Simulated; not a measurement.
# Cl10Pa2, a composed functional: a self-consistent calculation at fixed positions

Program: an electronic-structure code (development build), plane waves with its own PAW datasets. The cell is a known structure type with other elements put in, at an estimated volume, with no exact symmetry. It was generated, and needn't be a real material.

## Input

Lengths are in Å, energies in eV and positions fractional. Keys for the starting density, mixing and convergence are left out.

```yaml
crystal:
  lattice:
    - [3.94535408, 5.85866514, -0.05503956]
    - [4.15884903, -6.00858111, 0.01901781]
    - [2.29385958, 0.01083072, -8.15262597]
  atoms:
    - { symbol: Cl, position: [0.272897, 0.709989, 0.745874] }
    - { symbol: Cl, position: [0.698293, 0.269621, 0.263289] }
    - { symbol: Cl, position: [0.397937, 0.270616, 0.657073] }
    - { symbol: Cl, position: [0.737223, 0.601509, 0.842914] }
    - { symbol: Cl, position: [0.632691, 0.761433, 0.336555] }
    - { symbol: Cl, position: [0.247413, 0.367549, 0.169024] }
    - { symbol: Cl, position: [0.109227, 0.867583, 0.439501] }
    - { symbol: Cl, position: [0.146571, 0.868867, 0.048488] }
    - { symbol: Cl, position: [0.900158, 0.154812, 0.560599] }
    - { symbol: Cl, position: [0.879649, 0.111489, 0.922166] }
    - { symbol: Pa, position: [0.059619, 0.949813, 0.743889] }
    - { symbol: Pa, position: [0.928408, 0.089854, 0.252676] }
kpoints:
  mp_grid: { grid: [3, 3, 3], shift: [0.0, 0.0, 0.5] }
magnetization:
  spin_polarized: false
scf:
  occupations: { method: fermi_dirac }
  lower_state_search: "off"
hamiltonian:
  pseudopotentials: { kind: paw }
  xc: { exchange: rpbe, correlation: lyp }
basis:
  ecutwfc: 420
```

## Result

- Free energy: -38161.2447 eV per cell, -3180.1037 eV per atom (its zero depends on the PAW datasets)
- Energy extrapolated to zero smearing: -38161.2437 eV per cell
- Valence electrons: 96
- k-points at the start of the run: 14
- Spin: not polarised

Electrons near each atom are the smooth valence density's integral over a sphere (radii in Å: Cl 1.28, Pa 1.40). The spheres may overlap, only waves up to 11 Å⁻¹ are summed, and the values aren't ionic charges.

| Atom | Electrons |
|---|---|
| Cl 1 | 6.17 |
| Cl 2 | 6.26 |
| Cl 3 | 6.20 |
| Cl 4 | 6.18 |
| Cl 5 | 6.24 |
| Cl 6 | 6.31 |
| Cl 7 | 6.23 |
| Cl 8 | 6.19 |
| Cl 9 | 6.29 |
| Cl 10 | 6.31 |
| Pa 11 | 9.63 |
| Pa 12 | 9.81 |

Long-wave Fourier components of the smooth valence density, as its integral over the cell times exp(-iG·r), in electrons:

| h k l | d, Å | Re | Im |
|---|---|---|---|
| 0 0 1 | 8.142 | -1.61 | 0.88 |
| 0 1 0 | 6.628 | 22.6 | -3.02 |
| 1 0 0 | 6.397 | 23.4 | 0.23 |
| 1 -1 0 | 5.930 | 17.5 | 1.25 |
| 0 1 1 | 5.829 | -13.4 | 0.93 |
| 1 0 1 | 5.720 | 12.2 | 0.38 |
| 1 -1 1 | 4.823 | 12.5 | 1.22 |
| 1 -1 -1 | 4.764 | -13.2 | -2.26 |
| 0 1 -1 | 4.649 | 5.19 | 2.19 |
| 1 0 -1 | 4.542 | -5.82 | -1.72 |
| 0 0 2 | 4.071 | -18.6 | 1.70 |
| 1 1 1 | 3.963 | 0.15 | 2.11 |
| 1 1 0 | 3.894 | 28.5 | -0.59 |
| 0 1 2 | 3.885 | -11.4 | 4.05 |

This state isn't known to be the ground state.
